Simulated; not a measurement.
# NaFeSe2F8, a composed functional: a self-consistent calculation at fixed positions

Program: an electronic-structure code (development build), plane waves with its own PAW datasets. The cell is disordered. It was generated, and needn't be a real material.

## Input

Lengths are in Å, energies in eV and positions fractional. Keys for the starting density, mixing and convergence are left out.

```yaml
crystal:
  lattice:
    - [5.596708, 0.528025, -0.57517]
    - [0.467618, 5.619978, 0.636062]
    - [0.633885, -0.88205, 5.875461]
  atoms:
    - { symbol: Na, position: [0.618454, 0.959949, 0.699125] }
    - { symbol: Fe, position: [0.274325, 0.509533, 0.702206] }
    - { symbol: Se, position: [0.26232, 0.13152, 0.267734] }
    - { symbol: Se, position: [0.732148, 0.28654, 0.232568] }
    - { symbol: F, position: [0.733637, 0.45898, 0.739] }
    - { symbol: F, position: [0.981197, 0.224262, 0.582034] }
    - { symbol: F, position: [0.085268, 0.119609, 0.888006] }
    - { symbol: F, position: [0.786595, 0.708603, 0.299816] }
    - { symbol: F, position: [0.495692, 0.758844, 0.10292] }
    - { symbol: F, position: [0.144052, 0.801616, 0.031963] }
    - { symbol: F, position: [0.046655, 0.481682, 0.0677] }
    - { symbol: F, position: [0.124461, 0.753673, 0.360929] }
kpoints:
  mp_grid: { grid: [3, 3, 3], shift: [0.5, 0.0, 0.5] }
magnetization:
  spin_polarized: false
scf:
  occupations: { method: gaussian, width: 0.1728 }
  lower_state_search: "off"
hamiltonian:
  pseudopotentials: { kind: paw }
  xc:
    exchange: { pbe: { weight: 1.0, kappa: 0.996, mu: 0.1996 } }
    correlation: pbe
basis:
  ecutwfc: 420
```

## Result

- Free energy: -23316.2889 eV per cell, -1943.0241 eV per atom (its zero depends on the PAW datasets)
- Energy extrapolated to zero smearing: -23316.0816 eV per cell
- Valence electrons: 113
- k-points at the start of the run: 14
- Spin: not polarised

Electrons near each atom are the smooth valence density's integral over a sphere (radii in Å: Na 1.40, Fe 1.40, Se 1.40, F 0.96). The spheres may overlap, only waves up to 11 Å⁻¹ are summed, and the values aren't ionic charges.

| Atom | Electrons |
|---|---|
| Na 1 | 8.07 |
| Fe 2 | 14.54 |
| Se 3 | 14.33 |
| Se 4 | 14.33 |
| F 5 | 6.54 |
| F 6 | 6.51 |
| F 7 | 6.51 |
| F 8 | 6.46 |
| F 9 | 6.49 |
| F 10 | 6.48 |
| F 11 | 6.51 |
| F 12 | 6.50 |

Long-wave Fourier components of the smooth valence density, as its integral over the cell times exp(-iG·r), in electrons:

| h k l | d, Å | Re | Im |
|---|---|---|---|
| 0 0 1 | 5.973 | 3.56 | -12.0 |
| 0 1 0 | 5.598 | -6.36 | -8.64 |
| 1 0 0 | 5.575 | 10.8 | -9.92 |
| 1 1 0 | 4.317 | 2.45 | -9.77 |
| 0 1 -1 | 4.139 | 1.99 | 15.7 |
| 1 0 -1 | 4.085 | -1.58 | -1.03 |
| 1 0 1 | 4.067 | 5.44 | -6.87 |
| 0 1 1 | 4.032 | -1.27 | -5.16 |
| 1 -1 0 | 3.664 | -8.54 | 3.03 |
| 1 1 -1 | 3.538 | 13.0 | -9.13 |
| 1 1 1 | 3.460 | -8.53 | -5.51 |
| 1 -1 1 | 3.143 | -32.3 | 1.65 |
| 1 -1 -1 | 3.103 | 23.8 | -7.29 |
| 0 0 2 | 2.986 | -32.3 | -13.1 |

This state isn't known to be the ground state.
